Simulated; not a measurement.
# Y2Sm2Ge2, PBE: a self-consistent calculation at fixed positions

Program: an electronic-structure code (development build), plane waves with its own PAW datasets. The cell is a known structure type with other elements put in, then strained and with its atoms displaced. It was generated, and needn't be a real material.

## Input

Lengths are in Å, energies in eV and positions fractional. Keys for the starting density, mixing and convergence are left out.

```yaml
crystal:
  lattice:
    - [4.367126, -0.106619, -0.045976]
    - [-0.106619, 4.590866, 0.033405]
    - [-0.087427, 0.063522, 8.317213]
  atoms:
    - { symbol: "Y", position: [0.717818, 0.246139, 0.989344] }
    - { symbol: "Y", position: [0.254889, 0.756762, 0.010377] }
    - { symbol: Sm, position: [0.238192, 0.218711, 0.662262] }
    - { symbol: Sm, position: [0.756448, 0.758175, 0.351885] }
    - { symbol: Ge, position: [0.248779, 0.255866, 0.324508] }
    - { symbol: Ge, position: [0.755829, 0.77586, 0.722274] }
kpoints:
  mp_grid: { grid: [4, 4, 2], shift: [0.0, 0.0, 0.0] }
magnetization:
  spin_polarized: false
scf:
  occupations: { method: fermi_dirac }
  lower_state_search: "off"
hamiltonian:
  pseudopotentials: { kind: paw }
  xc: pbe
basis:
  ecutwfc: 420
```

## Result

- Free energy: -32769.9712 eV per cell, -5461.6619 eV per atom (its zero depends on the PAW datasets)
- Energy extrapolated to zero smearing: -32769.0975 eV per cell
- Valence electrons: 82
- k-points at the start of the run: 20
- Spin: not polarised

Electrons near each atom are the smooth valence density's integral over a sphere (radii in Å: Y 1.40, Sm 1.40, Ge 1.40). The spheres may overlap, only waves up to 11 Å⁻¹ are summed, and the values aren't ionic charges.

| Atom | Electrons |
|---|---|
| Y 1 | 8.96 |
| Y 2 | 8.95 |
| Sm 3 | 13.69 |
| Sm 4 | 13.66 |
| Ge 5 | 12.89 |
| Ge 6 | 12.93 |

Long-wave Fourier components of the smooth valence density, as its integral over the cell times exp(-iG·r), in electrons:

| h k l | d, Å | Re | Im |
|---|---|---|---|
| 0 0 1 | 8.315 | -5.01 | 1.98 |
| 0 1 0 | 4.587 | 4.95 | 0.04 |
| 1 0 0 | 4.363 | 0.13 | -0.15 |
| 0 0 2 | 4.158 | -11.6 | 6.10 |
| 0 1 1 | 4.040 | -3.22 | 5.82 |
| 0 1 -1 | 3.992 | 1.03 | -1.29 |
| 1 0 -1 | 3.896 | 1.64 | 1.57 |
| 1 0 1 | 3.831 | -6.31 | 2.73 |
| 1 -1 0 | 3.239 | 27.5 | -0.36 |
| 0 1 2 | 3.102 | -5.38 | -3.91 |
| 1 1 0 | 3.089 | -26.4 | 1.50 |
| 0 1 -2 | 3.059 | 1.60 | -0.01 |
| 1 -1 -1 | 3.044 | -26.5 | -2.13 |
| 1 0 -2 | 3.041 | 4.26 | -1.67 |

This state isn't known to be the ground state.
